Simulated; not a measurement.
# B6Cr2Th, PBE: a self-consistent calculation at fixed positions

Program: an electronic-structure code (development build), plane waves with its own PAW datasets. The cell is strained, with displaced atoms. It was generated, and needn't be a real material.

## Input

Lengths are in Å, energies in eV and positions fractional. Keys for the starting density, mixing and convergence are left out.

```yaml
crystal:
  lattice:
    - [-1.57366, 3.360276, 4.211814]
    - [3.171025, 0.003663, 0.006063]
    - [1.581306, 3.409819, -4.247968]
  atoms:
    - { symbol: B, position: [0.535479, 0.349275, 0.921468] }
    - { symbol: B, position: [0.064427, 0.298413, 0.410348] }
    - { symbol: B, position: [0.493537, 0.622645, 0.054123] }
    - { symbol: B, position: [0.904834, 0.703882, 0.569069] }
    - { symbol: Cr, position: [0.347399, 0.840067, 0.655229] }
    - { symbol: Cr, position: [0.675591, 0.115349, 0.292958] }
    - { symbol: Th, position: [0.004771, 0.004724, 0.034725] }
    - { symbol: B, position: [0.650435, 0.556315, 0.647838] }
    - { symbol: B, position: [0.3587, 0.49323, 0.353774] }
kpoints:
  mp_grid: { grid: [4, 6, 4], shift: [0.0, 0.0, 0.0] }
magnetization:
  spin_polarized: false
scf:
  occupations: { method: tetrahedron }
  lower_state_search: "off"
hamiltonian:
  pseudopotentials: { kind: paw }
  xc: pbe
basis:
  ecutwfc: 420
```

## Result

- Free energy: -20925.6398 eV per cell, -2325.0711 eV per atom (its zero depends on the PAW datasets)
- Valence electrons: 58
- k-points at the start of the run: 52
- Spin: not polarised

Electrons near each atom are the smooth valence density's integral over a sphere (radii in Å: B 1.15, Cr 1.40, Th 1.40). The spheres may overlap, only waves up to 11 Å⁻¹ are summed, and the values aren't ionic charges.

| Atom | Electrons |
|---|---|
| B 1 | 3.70 |
| B 2 | 3.24 |
| B 3 | 3.57 |
| B 4 | 3.20 |
| Cr 5 | 13.90 |
| Cr 6 | 14.26 |
| Th 7 | 8.81 |
| B 8 | 3.41 |
| B 9 | 3.14 |

Long-wave Fourier components of the smooth valence density, as the integral over the cell of the density times exp(-iG·r), in electrons:

| h k l | d, Å | Re | Im |
|---|---|---|---|
| 0 0 1 | 5.315 | -4.71 | -3.38 |
| 1 0 0 | 5.260 | -7.71 | 1.58 |
| 1 0 -1 | 4.233 | -7.51 | 4.69 |
| 1 0 1 | 3.385 | 17.4 | 0.11 |
| 0 1 0 | 2.973 | 10.4 | 1.86 |
| 1 -1 -1 | 2.966 | 4.15 | -1.59 |
| 0 1 1 | 2.874 | -13.8 | -6.59 |
| 1 -1 0 | 2.869 | -10.2 | 3.87 |
| 0 0 2 | 2.658 | -5.93 | -4.48 |
| 2 0 0 | 2.630 | -2.47 | 0.80 |
| 1 0 -2 | 2.615 | 15.2 | -5.04 |
| 2 0 -1 | 2.595 | 18.9 | -5.07 |
| 0 1 -1 | 2.384 | 9.58 | -0.02 |
| 1 -1 -2 | 2.379 | 14.4 | -5.11 |

This state isn't known to be the ground state. Spin polarisation was switched off, and a magnetic state may lie much lower.
